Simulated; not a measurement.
# S8Tl4Au2P2, a composed functional: a self-consistent calculation at fixed positions

Program: an electronic-structure code (development build), plane waves with its own PAW datasets. The cell is strained, with displaced atoms. It was generated, and needn't be a real material.

## Input

Lengths are in Å, energies in eV and positions fractional. Keys for the starting density, mixing and convergence are left out.

```yaml
crystal:
  lattice:
    - [6.64815, 0.034246, -0.121065]
    - [0.035359, 6.657616, -0.110737]
    - [-0.805612, -0.155568, 9.07832]
  atoms:
    - { symbol: S, position: [0.873217, 0.474153, 0.216748] }
    - { symbol: S, position: [0.104193, 0.984854, 0.767291] }
    - { symbol: S, position: [0.104884, 0.5175, 0.755137] }
    - { symbol: S, position: [0.906351, 0.982316, 0.227676] }
    - { symbol: Tl, position: [0.435155, 0.245884, 0.148046] }
    - { symbol: Tl, position: [0.571084, 0.764703, 0.866425] }
    - { symbol: S, position: [0.321412, 0.230436, 0.518947] }
    - { symbol: S, position: [0.690174, 0.731153, 0.493396] }
    - { symbol: Au, position: [0.006285, 0.495002, 0.994668] }
    - { symbol: Au, position: [0.012242, 0.003956, 0.972496] }
    - { symbol: P, position: [0.276575, 0.267287, 0.732765] }
    - { symbol: P, position: [0.714379, 0.745065, 0.290414] }
    - { symbol: Tl, position: [0.775663, 0.250698, 0.528272] }
    - { symbol: Tl, position: [0.202051, 0.769157, 0.47625] }
    - { symbol: S, position: [0.578172, 0.221186, 0.836518] }
    - { symbol: S, position: [0.447541, 0.741739, 0.138844] }
kpoints:
  mp_grid: { grid: [3, 3, 2], shift: [0.0, 0.5, 0.5] }
magnetization:
  spin_polarized: false
scf:
  occupations: { method: fermi_dirac }
  lower_state_search: "off"
hamiltonian:
  pseudopotentials: { kind: paw }
  xc: { exchange: r2scan, correlation: pbe }
basis:
  ecutwfc: 500
```

## Result

- Free energy: -80920.4600 eV per cell, -5057.5287 eV per atom (its zero depends on the PAW datasets)
- Energy extrapolated to zero smearing: -80920.4599 eV per cell
- Valence electrons: 148
- k-points at the start of the run: 9
- Spin: not polarised

Electrons near each atom are the smooth valence density's integral over a sphere (radii in Å: S 1.32, Tl 1.40, Au 1.40, P 1.39). The spheres may overlap, only waves up to 11 Å⁻¹ are summed, and the values aren't ionic charges.

| Atom | Electrons |
|---|---|
| S 1 | 5.45 |
| S 2 | 5.80 |
| S 3 | 5.55 |
| S 4 | 5.38 |
| Tl 5 | 11.12 |
| Tl 6 | 11.18 |
| S 7 | 5.49 |
| S 8 | 5.60 |
| Au 9 | 17.89 |
| Au 10 | 18.11 |
| P 11 | 5.30 |
| P 12 | 5.42 |
| Tl 13 | 11.14 |
| Tl 14 | 11.14 |
| S 15 | 5.33 |
| S 16 | 5.39 |

Long-wave Fourier components of the smooth valence density, as the integral over the cell of the density times exp(-iG·r), in electrons:

| h k l | d, Å | Re | Im |
|---|---|---|---|
| 0 0 1 | 9.058 | 23.6 | 4.44 |
| 0 1 0 | 6.655 | 2.77 | -0.27 |
| 1 0 0 | 6.611 | 19.7 | -0.11 |
| 1 0 -1 | 5.633 | 9.89 | -5.29 |
| 0 1 -1 | 5.450 | -1.75 | -3.24 |
| 0 1 1 | 5.280 | 1.08 | 3.23 |
| 1 0 1 | 5.089 | 21.6 | 2.49 |
| 1 1 0 | 4.707 | 0.49 | -1.42 |
| 1 -1 0 | 4.673 | -1.68 | -3.35 |
| 0 0 2 | 4.529 | 27.6 | 4.04 |
| 1 1 -1 | 4.357 | -17.8 | -3.11 |
| 1 -1 -1 | 4.244 | 18.1 | 4.97 |
| 1 -1 1 | 4.068 | 3.69 | 3.99 |
| 1 1 1 | 4.017 | -8.87 | -0.82 |

This state isn't known to be the ground state.
